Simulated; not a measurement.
# As2Rh2La2, PBE with spin-orbit coupling: a self-consistent calculation at fixed positions

Program: an electronic-structure code (development build), plane waves with its own PAW datasets. The cell is strained, with displaced atoms. It was generated, and needn't be a real material.

## Input

Lengths are in Å, energies in eV and positions fractional. Keys for the starting density, mixing and convergence are left out.

```yaml
crystal:
  lattice:
    - [0.056352, 3.953391, 0.012996]
    - [4.146312, 0.056352, 0.123311]
    - [1.881186, 1.981671, -7.227215]
  atoms:
    - { symbol: As, position: [0.037967, 0.017314, 0.994688] }
    - { symbol: As, position: [0.79239, 0.230585, 0.497839] }
    - { symbol: Rh, position: [0.164931, 0.151487, 0.663395], spin: 1, spin_axis: [0.24347, 0.25648, -0.93538] }
    - { symbol: Rh, position: [0.915437, 0.480527, 0.167629], spin: 1, spin_axis: [0.24347, 0.25648, -0.93538] }
    - { symbol: La, position: [0.560989, 0.547398, 0.848512] }
    - { symbol: La, position: [0.366351, 0.876319, 0.323161] }
kpoints:
  mp_grid: { grid: [5, 5, 3], shift: [0.5, 0.0, 0.5] }
magnetization:
  noncollinear: true
  spin_orbit: true
scf:
  occupations: { method: fermi_dirac }
hamiltonian:
  pseudopotentials: { kind: paw_fr }
  xc: pbe
basis:
  ecutwfc: 420
```

## Result

- Free energy: -35038.1992 eV per cell, -5839.6999 eV per atom (its zero depends on the PAW datasets)
- Energy extrapolated to zero smearing: -35038.1445 eV per cell
- Valence electrons: 86
- k-points at the start of the run: 75
- Spin: spinor wavefunctions, with every site's spin moment under 0.01 μB

Electrons near each atom are the smooth valence density's integral over a sphere (radii in Å: As 1.40, Rh 1.40, La 1.40). The spheres may overlap, only waves up to 11 Å⁻¹ are summed, and the values aren't ionic charges.

| Atom | Electrons |
|---|---|
| As 1 | 14.61 |
| As 2 | 14.73 |
| Rh 3 | 16.71 |
| Rh 4 | 16.60 |
| La 5 | 8.34 |
| La 6 | 8.36 |

Long-wave Fourier components of the smooth valence density, as its integral over the cell times exp(-iG·r), in electrons:

| h k l | d, Å | Re | Im |
|---|---|---|---|
| 0 0 1 | 7.285 | 0.88 | -0.68 |
| 0 1 0 | 4.046 | 6.39 | -19.3 |
| 0 1 1 | 3.921 | 4.69 | 23.7 |
| 1 0 0 | 3.819 | 22.6 | 1.80 |
| 1 0 1 | 3.809 | 18.5 | -6.46 |
| 0 0 2 | 3.643 | 5.52 | -11.2 |
| 0 1 -1 | 3.248 | -12.3 | 3.46 |
| 1 0 -1 | 3.073 | -1.09 | 1.43 |
| 0 1 2 | 3.062 | 1.37 | -5.55 |
| 1 0 2 | 3.058 | 5.42 | -7.87 |
| 1 1 1 | 2.899 | 0.51 | 6.16 |
| 1 -1 0 | 2.820 | 1.43 | -3.03 |
| 1 1 0 | 2.737 | 9.14 | -25.1 |
| 1 -1 1 | 2.663 | 9.10 | 15.5 |

This state isn't known to be the ground state.
